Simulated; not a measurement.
# Si2ZnTa6, r2SCAN: a self-consistent calculation at fixed positions

Program: an electronic-structure code (development build), plane waves with its own PAW datasets. The cell is a known structure type with other elements put in, then strained and with its atoms displaced. It was generated, and needn't be a real material.

## Input

Lengths are in Å, energies in eV and positions fractional. Keys for the starting density, mixing and convergence are left out.

```yaml
crystal:
  lattice:
    - [2.5e-05, 5.056649, 4.1e-05]
    - [4.654892, -2.528301, -1.2e-05]
    - [1.208227, -6.4e-05, -8.521682]
  atoms:
    - { symbol: Si, position: [0.153472, 0.299974, 0.74518] }
    - { symbol: Si, position: [0.858269, 0.703336, 0.25272] }
    - { symbol: Zn, position: [0.002867, 0.99621, 0.996297] }
    - { symbol: Ta, position: [0.470611, 0.942908, 0.724821] }
    - { symbol: Ta, position: [0.518055, 0.049693, 0.281594] }
    - { symbol: Ta, position: [0.277844, 0.566659, 0.074234] }
    - { symbol: Ta, position: [0.715756, 0.42004, 0.927888] }
    - { symbol: Ta, position: [0.161906, 0.339332, 0.409554] }
    - { symbol: Ta, position: [0.819517, 0.64388, 0.595406] }
kpoints:
  mp_grid: { grid: [4, 4, 2], shift: [0.0, 0.5, 0.5] }
magnetization:
  spin_polarized: false
scf:
  occupations: { method: methfessel_paxton, width: 0.0152 }
  lower_state_search: "off"
hamiltonian:
  pseudopotentials: { kind: paw }
  xc: r2scan
basis:
  ecutwfc: 500
```

## Result

- Free energy: -64263.3870 eV per cell, -7140.3763 eV per atom (its zero depends on the PAW datasets)
- Energy extrapolated to zero smearing: -64263.3868 eV per cell
- Valence electrons: 98
- k-points at the start of the run: 16
- Spin: not polarised

Electrons near each atom are the smooth valence density's integral over a sphere (radii in Å: Si 1.40, Zn 1.40, Ta 1.40). The spheres may overlap, only waves up to 11 Å⁻¹ are summed, and the values aren't ionic charges.

| Atom | Electrons |
|---|---|
| Si 1 | 3.12 |
| Si 2 | 3.09 |
| Zn 3 | 11.37 |
| Ta 4 | 10.74 |
| Ta 5 | 10.74 |
| Ta 6 | 10.96 |
| Ta 7 | 10.98 |
| Ta 8 | 10.79 |
| Ta 9 | 10.78 |

Long-wave Fourier components of the smooth valence density, as its integral over the cell times exp(-iG·r), in electrons:

| h k l | d, Å | Re | Im |
|---|---|---|---|
| 0 0 1 | 8.522 | 8.52 | 0.52 |
| 0 1 0 | 4.609 | -1.32 | -0.63 |
| 1 0 0 | 4.433 | -0.41 | -0.49 |
| 1 -1 0 | 4.433 | -2.22 | -0.57 |
| 0 1 1 | 4.315 | -5.47 | 0.06 |
| 0 0 2 | 4.261 | 6.78 | 0.73 |
| 1 -1 -1 | 4.046 | -7.59 | -0.68 |
| 1 0 1 | 4.046 | -7.54 | -0.76 |
| 0 1 -1 | 3.835 | 7.45 | 0.44 |
| 1 0 -1 | 3.829 | 13.0 | 0.00 |
| 1 -1 1 | 3.829 | 11.7 | -0.24 |
| 0 1 2 | 3.374 | 3.37 | 0.91 |
| 1 -1 -2 | 3.181 | 19.8 | 0.55 |
| 1 0 2 | 3.181 | 20.5 | 0.52 |

This state isn't known to be the ground state.
